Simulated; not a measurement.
# Ba2Ti2O6, r2SCAN +U: a self-consistent calculation at fixed positions

Program: an electronic-structure code (development build), plane waves with its own PAW datasets. The cell matches entry 1542140 of the Crystallography Open Database, at 1.019 times its volume per atom.

## Input

Lengths are in Å, energies in eV and positions fractional. Keys for the starting density, mixing and convergence are left out.

```yaml
crystal:
  lattice:
    - [4.02119589, 4.02119589, 0.0]
    - [0.0, 4.02119589, 4.02119589]
    - [4.02119589, 0.0, 4.02119589]
  atoms:
    - { symbol: Ba, position: [0.0, 0.0, 0.0] }
    - { symbol: Ba, position: [0.5, 0.5, 0.5] }
    - { symbol: Ti, position: [0.25, 0.25, 0.25] }
    - { symbol: Ti, position: [0.75, 0.75, 0.75] }
    - { symbol: O, position: [0.0, 0.5, 0.0] }
    - { symbol: O, position: [0.5, 0.0, 0.5] }
    - { symbol: O, position: [0.0, 0.0, 0.5] }
    - { symbol: O, position: [0.5, 0.5, 0.0] }
    - { symbol: O, position: [0.0, 0.5, 0.5] }
    - { symbol: O, position: [0.5, 0.0, 0.0] }
kpoints:
  mp_grid: { grid: [4, 4, 4], shift: [0.0, 0.0, 0.0] }
magnetization:
  spin_polarized: false
scf:
  occupations: { method: fermi_dirac, width: 0.0332 }
hamiltonian:
  pseudopotentials: { kind: paw }
  xc: r2scan
  hubbard:
    projectors: all-electron-ortho-atomic
    sites: [{ species: Ti, l: d, u_eff: 2.45 }]
basis:
  ecutwfc: 500
```

## Result

- Free energy: -20363.3884 eV per cell, -2036.3388 eV per atom (its zero depends on the PAW datasets)
- Energy extrapolated to zero smearing: -20363.3884 eV per cell
- Valence electrons: 80
- k-points at the start of the run: 8
- Spin: not polarised

Electrons near each atom are the smooth valence density's integral over a sphere (radii in Å: Ba 1.40, Ti 1.40, O 0.95). The spheres may overlap, only waves up to 11 Å⁻¹ are summed, and the values aren't ionic charges.

| Atom | Electrons |
|---|---|
| Ba 1 | 7.44 |
| Ba 2 | 7.44 |
| Ti 3 | 11.49 |
| Ti 4 | 11.49 |
| O 5 | 5.75 |
| O 6 | 5.75 |
| O 7 | 5.75 |
| O 8 | 5.75 |
| O 9 | 5.75 |
| O 10 | 5.75 |

Eigenvalues of the Hubbard occupation matrices (for one spin):

- Ti 3 3d: 0.17 0.17 0.17 0.28 0.28
- Ti 4 3d: 0.17 0.17 0.17 0.28 0.28

Long-wave Fourier components of the smooth valence density, as its integral over the cell times exp(-iG·r), in electrons:

| h k l | d, Å | Re | Im |
|---|---|---|---|
| 0 1 1 | 4.021 | -17.0 | 0.00 |
| 1 0 1 | 4.021 | -17.0 | 0.00 |
| 1 1 0 | 4.021 | -17.0 | 0.00 |
| 0 1 -1 | 2.843 | 10.9 | 0.00 |
| 1 0 -1 | 2.843 | 10.9 | 0.00 |
| 1 1 2 | 2.843 | 10.9 | 0.00 |
| 1 2 1 | 2.843 | 10.9 | 0.00 |
| 1 -1 0 | 2.843 | 10.9 | 0.00 |
| 2 1 1 | 2.843 | 10.9 | 0.00 |
| 0 0 2 | 2.322 | 14.4 | 0.00 |
| 0 2 0 | 2.322 | 14.4 | 0.00 |
| 2 0 0 | 2.322 | 14.4 | 0.00 |
| 2 2 2 | 2.322 | 14.4 | 0.00 |
| 0 2 2 | 2.011 | 29.9 | 0.00 |

This state isn't known to be the ground state.
